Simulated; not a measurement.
# Ge2BaAl2, a composed functional: a self-consistent calculation at fixed positions

Program: an electronic-structure code (development build), plane waves with its own PAW datasets. The cell is strained, with displaced atoms. It was generated, and needn't be a real material.

## Input

Lengths are in Å, energies in eV and positions fractional. Keys for the starting density, mixing and convergence are left out.

```yaml
crystal:
  lattice:
    - [0.040823, 4.130338, -0.072453]
    - [4.272746, 0.040823, 0.049146]
    - [2.077792, 2.202034, -6.900087]
  atoms:
    - { symbol: Ge, position: [0.378955, 0.37169, 0.274076] }
    - { symbol: Ge, position: [0.646039, 0.626252, 0.72958] }
    - { symbol: Ba, position: [0.010046, 0.012245, 0.997117] }
    - { symbol: Al, position: [0.745252, 0.274772, 0.49695] }
    - { symbol: Al, position: [0.248261, 0.732167, 0.5109] }
kpoints:
  mp_grid: { grid: [5, 5, 3], shift: [0.5, 0.5, 0.0] }
magnetization:
  spin_polarized: false
scf:
  occupations: { method: fermi_dirac, width: 0.0736 }
  lower_state_search: "off"
hamiltonian:
  pseudopotentials: { kind: paw }
  xc: { exchange: r2scan, correlation: pbesol }
basis:
  ecutwfc: 500
```

## Result

- Free energy: -15678.4921 eV per cell, -3135.6984 eV per atom (its zero depends on the PAW datasets)
- Energy extrapolated to zero smearing: -15678.4889 eV per cell
- Valence electrons: 44
- k-points at the start of the run: 38
- Spin: not polarised

Electrons near each atom are the smooth valence density's integral over a sphere (radii in Å: Ge 1.40, Ba 1.40, Al 1.40). The spheres may overlap, only waves up to 11 Å⁻¹ are summed, and the values aren't ionic charges.

| Atom | Electrons |
|---|---|
| Ge 1 | 13.13 |
| Ge 2 | 13.16 |
| Ba 3 | 7.32 |
| Al 4 | 2.08 |
| Al 5 | 2.09 |

Long-wave Fourier components of the smooth valence density, as its integral over the cell times exp(-iG·r), in electrons:

| h k l | d, Å | Re | Im |
|---|---|---|---|
| 0 0 1 | 6.884 | -0.19 | 0.29 |
| 0 1 0 | 4.107 | -11.0 | -0.51 |
| 0 1 1 | 4.053 | -8.52 | -0.25 |
| 1 0 1 | 3.992 | -9.24 | 1.07 |
| 1 0 0 | 3.917 | -9.97 | 0.86 |
| 0 0 2 | 3.442 | -14.4 | 0.55 |
| 0 1 -1 | 3.164 | 20.2 | -0.06 |
| 1 0 2 | 3.123 | 20.4 | -1.83 |
| 0 1 2 | 3.091 | 20.8 | -0.43 |
| 1 0 -1 | 3.017 | 19.6 | -1.37 |
| 1 1 1 | 2.998 | 21.9 | -2.02 |
| 1 -1 0 | 2.939 | 21.6 | -1.64 |
| 1 1 2 | 2.758 | -0.40 | 0.05 |
| 1 -1 1 | 2.744 | 1.61 | 0.29 |

This state isn't known to be the ground state.
